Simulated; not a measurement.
# Li4Re2Si2O8, PBE: a self-consistent calculation at fixed positions

Program: an electronic-structure code (development build), plane waves with its own PAW datasets. The cell is a known structure type with other elements put in, at an estimated volume. It was generated, and needn't be a real material.

## Input

Lengths are in Å, energies in eV and positions fractional. Keys for the starting density, mixing and convergence are left out.

```yaml
crystal:
  lattice:
    - [6.302045, 0.0, 0.0]
    - [0.0, 5.372216, 0.0]
    - [0.0, 0.0, 4.991457]
  atoms:
    - { symbol: Li, position: [0.24615, 0.33081, 0.00692] }
    - { symbol: Li, position: [0.25385, 0.66919, 0.50692] }
    - { symbol: Li, position: [0.75385, 0.33081, 0.00692] }
    - { symbol: Li, position: [0.74615, 0.66919, 0.50692] }
    - { symbol: Re, position: [0.5, 0.82806, 0.99801] }
    - { symbol: Re, position: [0.0, 0.17194, 0.49801] }
    - { symbol: Si, position: [0.0, 0.83175, 0.00943] }
    - { symbol: Si, position: [0.5, 0.16825, 0.50943] }
    - { symbol: O, position: [0.21837, 0.68523, 0.89528] }
    - { symbol: O, position: [0.28163, 0.31477, 0.39528] }
    - { symbol: O, position: [0.78163, 0.68523, 0.89528] }
    - { symbol: O, position: [0.71837, 0.31477, 0.39528] }
    - { symbol: O, position: [0.0, 0.12537, 0.92156] }
    - { symbol: O, position: [0.5, 0.87463, 0.42156] }
    - { symbol: O, position: [0.5, 0.17326, 0.84733] }
    - { symbol: O, position: [0.0, 0.82674, 0.34733] }
kpoints:
  mp_grid: { grid: [3, 4, 4], shift: [0.5, 0.0, 0.0] }
magnetization:
  spin_polarized: false
scf:
  occupations: { method: fermi_dirac, width: 0.0327 }
  lower_state_search: "off"
hamiltonian:
  pseudopotentials: { kind: paw }
  xc: pbe
basis:
  ecutwfc: 420
```

## Result

- Free energy: -28368.5173 eV per cell, -1773.0323 eV per atom (its zero depends on the PAW datasets)
- Energy extrapolated to zero smearing: -28368.5008 eV per cell
- Valence electrons: 98
- k-points at the start of the run: 18
- Spin: not polarised

Electrons near each atom are the smooth valence density's integral over a sphere (radii in Å: Li 1.40, Re 1.40, Si 1.40, O 0.95). The spheres may overlap, only waves up to 11 Å⁻¹ are summed, and the values aren't ionic charges.

| Atom | Electrons |
|---|---|
| Li 1 | 3.67 |
| Li 2 | 3.67 |
| Li 3 | 3.67 |
| Li 4 | 3.67 |
| Re 5 | 13.93 |
| Re 6 | 13.93 |
| Si 7 | 6.60 |
| Si 8 | 6.60 |
| O 9 | 5.84 |
| O 10 | 5.84 |
| O 11 | 5.84 |
| O 12 | 5.84 |
| O 13 | 5.83 |
| O 14 | 5.83 |
| O 15 | 5.84 |
| O 16 | 5.84 |

Long-wave Fourier components of the smooth valence density, as its integral over the cell times exp(-iG·r), in electrons:

| h k l | d, Å | Re | Im |
|---|---|---|---|
| 0 1 0 | 5.372 | 13.4 | 0.00 |
| 1 1 0 | 4.088 | 0.00 | -10.1 |
| 1 -1 0 | 4.088 | 0.00 | 10.1 |
| 1 0 1 | 3.913 | -10.7 | -1.55 |
| 1 0 -1 | 3.913 | -10.7 | 1.55 |
| 0 1 1 | 3.657 | -1.01 | 15.7 |
| 0 1 -1 | 3.657 | 1.01 | 15.7 |
| 1 1 1 | 3.163 | -5.07 | -1.35 |
| 1 1 -1 | 3.163 | -5.07 | 1.35 |
| 1 -1 1 | 3.163 | -5.07 | -1.35 |
| 1 -1 -1 | 3.163 | -5.07 | 1.35 |
| 2 0 0 | 3.151 | 13.1 | 0.00 |
| 2 1 0 | 2.718 | 27.2 | 0.00 |
| 2 -1 0 | 2.718 | 27.2 | 0.00 |

This state isn't known to be the ground state.
